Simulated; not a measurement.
# Nd2O2Cl2, PBE +U: a self-consistent calculation at fixed positions

Program: an electronic-structure code (development build), plane waves with its own PAW datasets. The cell matches entry 9009173 of the Crystallography Open Database, at 0.996 times its volume per atom.

## Input

Lengths are in Å, energies in eV and positions fractional. Keys for the starting density, mixing and convergence are left out.

```yaml
crystal:
  lattice:
    - [4.01245473, 0.0, 0.0]
    - [0.0, 4.01245473, 0.0]
    - [0.0, 0.0, 6.77264011]
  atoms:
    - { symbol: Nd, position: [0.0, 0.5, 0.18], spin: 3.0 }
    - { symbol: Nd, position: [0.5, 0.0, 0.82], spin: -3.0 }
    - { symbol: O, position: [0.0, 0.0, 0.0] }
    - { symbol: O, position: [0.5, 0.5, 0.0] }
    - { symbol: Cl, position: [0.0, 0.5, 0.64] }
    - { symbol: Cl, position: [0.5, 0.0, 0.36] }
kpoints:
  mp_grid: { grid: [5, 5, 3], shift: [0.5, 0.5, 0.0] }
magnetization:
  spin_polarized: true
scf:
  occupations: { method: fermi_dirac, width: 0.052 }
hamiltonian:
  pseudopotentials: { kind: paw }
  xc: pbe
  hubbard:
    projectors: all-electron-ortho-atomic
    sites:
      - { species: Nd, l: f, u_eff: 3.93 }
      - { species: O, l: p, u_eff: 3.56 }
basis:
  ecutwfc: 420
```

## Result

- Free energy: -17964.6878 eV per cell, -2994.1146 eV per atom (its zero depends on the PAW datasets)
- Energy extrapolated to zero smearing: -17964.6878 eV per cell
- Valence electrons: 54
- k-points at the start of the run: 38 (the crystal's symmetry wasn't imposed)
- Spin: collinear
- Total spin moment of the cell: about 0.0 μB

Electrons near each atom are the smooth valence density's integral over a sphere (radii in Å: Nd 1.40, O 0.95, Cl 1.28). The spheres may overlap, only waves up to 11 Å⁻¹ are summed, and the values aren't ionic charges. The spin moments are the program's own, from other spheres that don't overlap.

| Atom | Electrons | Spin moment, μB |
|---|---|---|
| Nd 1 | 11.45 | 2.88 |
| Nd 2 | 11.45 | -2.88 |
| O 3 | 5.77 | 0.00 |
| O 4 | 5.77 | 0.00 |
| Cl 5 | 6.27 | 0.00 |
| Cl 6 | 6.27 | 0.00 |

Long-wave Fourier components of the smooth valence density, as its integral over the cell times exp(-iG·r), in electrons:

| h k l | d, Å | Re | Im |
|---|---|---|---|
| 0 0 1 | 6.773 | 13.7 | 0.00 |
| 0 1 1 | 3.452 | 0.00 | 7.30 |
| 0 1 -1 | 3.452 | 0.00 | -7.30 |
| 1 0 1 | 3.452 | 0.00 | -7.30 |
| 1 0 -1 | 3.452 | 0.00 | 7.30 |
| 0 0 2 | 3.386 | -1.12 | 0.00 |
| 1 1 0 | 2.837 | -9.77 | 0.00 |
| 1 -1 0 | 2.837 | -9.78 | -0.01 |
| 1 1 1 | 2.617 | 7.39 | 0.00 |
| 1 1 -1 | 2.617 | 7.39 | 0.00 |
| 1 -1 1 | 2.617 | 7.40 | -0.01 |
| 1 -1 -1 | 2.617 | 7.40 | -0.01 |
| 0 1 2 | 2.588 | 0.00 | 13.6 |
| 0 1 -2 | 2.588 | 0.00 | -13.6 |

This state isn't known to be the ground state. An open f shell has many self-consistent states, and a run often ends in a higher one.
